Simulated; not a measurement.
# IO5H10, r2SCAN: a self-consistent calculation at fixed positions

Program: an electronic-structure code (development build), plane waves with its own PAW datasets. The system is an isolated atom, molecule or cluster in a periodic box.

## Input

Lengths are in Å, energies in eV and positions fractional. Keys for the starting density, mixing and convergence are left out.

```yaml
crystal:
  lattice:
    - [12.790811, 0.0, 0.0]
    - [0.0, 12.790811, 0.0]
    - [0.0, 0.0, 12.790811]
  atoms:
    - { symbol: I, position: [0.5, 0.5, 0.5] }
    - { symbol: O, position: [0.665186453, 0.5, 0.5] }
    - { symbol: H, position: [0.710687867, 0.5, 0.560668552] }
    - { symbol: H, position: [0.710687867, 0.5, 0.439331448] }
    - { symbol: O, position: [0.417406774, 0.643055664, 0.5] }
    - { symbol: H, position: [0.394656067, 0.682461045, 0.560668552] }
    - { symbol: H, position: [0.394656067, 0.682461045, 0.439331448] }
    - { symbol: O, position: [0.417406774, 0.356944336, 0.5] }
    - { symbol: H, position: [0.394656067, 0.317538955, 0.560668552] }
    - { symbol: H, position: [0.394656067, 0.317538955, 0.439331448] }
    - { symbol: O, position: [0.5, 0.5, 0.665186453] }
    - { symbol: H, position: [0.5, 0.560668552, 0.710687867] }
    - { symbol: H, position: [0.5, 0.439331448, 0.710687867] }
    - { symbol: O, position: [0.5, 0.5, 0.334813547] }
    - { symbol: H, position: [0.5, 0.560668552, 0.289312133] }
    - { symbol: H, position: [0.5, 0.439331448, 0.289312133] }
kpoints:
  mp_grid: { grid: [1, 1, 1], shift: [0.0, 0.0, 0.0] }
magnetization:
  spin_polarized: true
scf:
  occupations: { method: fermi_dirac }
hamiltonian:
  pseudopotentials: { kind: paw }
  xc: r2scan
basis:
  ecutwfc: 500
```

## Result

- Free energy: -10516.0977 eV per cell, -657.2561 eV per atom (its zero depends on the PAW datasets)
- Energy extrapolated to zero smearing: -10516.0227 eV per cell
- Valence electrons: 57
- k-points at the start of the run: 1
- Spin: collinear
- Total spin moment of the cell: about 1.0 μB

Electrons near each atom are the smooth valence density's integral over a sphere (radii in Å: I 1.40, O 0.95, H 0.66). The spheres may overlap, only waves up to 11 Å⁻¹ are summed, and the values aren't ionic charges. The spin moments are the program's own, from other spheres that don't overlap.

| Atom | Electrons | Spin moment, μB |
|---|---|---|
| I 1 | 15.52 | 0.21 |
| O 2 | 6.06 | 0.02 |
| H 3 | 1.04 | 0.00 |
| H 4 | 1.04 | 0.00 |
| O 5 | 6.06 | 0.01 |
| H 6 | 1.04 | 0.00 |
| H 7 | 1.04 | 0.00 |
| O 8 | 6.06 | 0.01 |
| H 9 | 1.04 | 0.00 |
| H 10 | 1.04 | 0.00 |
| O 11 | 6.05 | 0.03 |
| H 12 | 1.04 | 0.01 |
| H 13 | 1.04 | 0.01 |
| O 14 | 6.05 | 0.03 |
| H 15 | 1.04 | 0.01 |
| H 16 | 1.04 | 0.01 |

Long-wave Fourier components of the smooth valence density, as its integral over the cell times exp(-iG·r), in electrons:

| h k l | d, Å | Re | Im |
|---|---|---|---|
| 0 0 1 | 12.791 | -46.6 | 0.00 |
| 0 1 0 | 12.791 | -48.6 | 0.00 |
| 1 0 0 | 12.791 | -48.8 | -1.26 |
| 0 1 1 | 9.044 | 38.9 | 0.00 |
| 0 1 -1 | 9.044 | 38.9 | 0.00 |
| 1 0 1 | 9.044 | 39.0 | 1.19 |
| 1 0 -1 | 9.044 | 39.0 | 1.19 |
| 1 1 0 | 9.044 | 41.8 | -2.20 |
| 1 -1 0 | 9.044 | 41.8 | -2.20 |
| 1 1 1 | 7.385 | -32.6 | 2.11 |
| 1 1 -1 | 7.385 | -32.6 | 2.11 |
| 1 -1 1 | 7.385 | -32.6 | 2.11 |
| 1 -1 -1 | 7.385 | -32.6 | 2.11 |
| 0 0 2 | 6.395 | 27.5 | 0.00 |

This state isn't known to be the ground state.
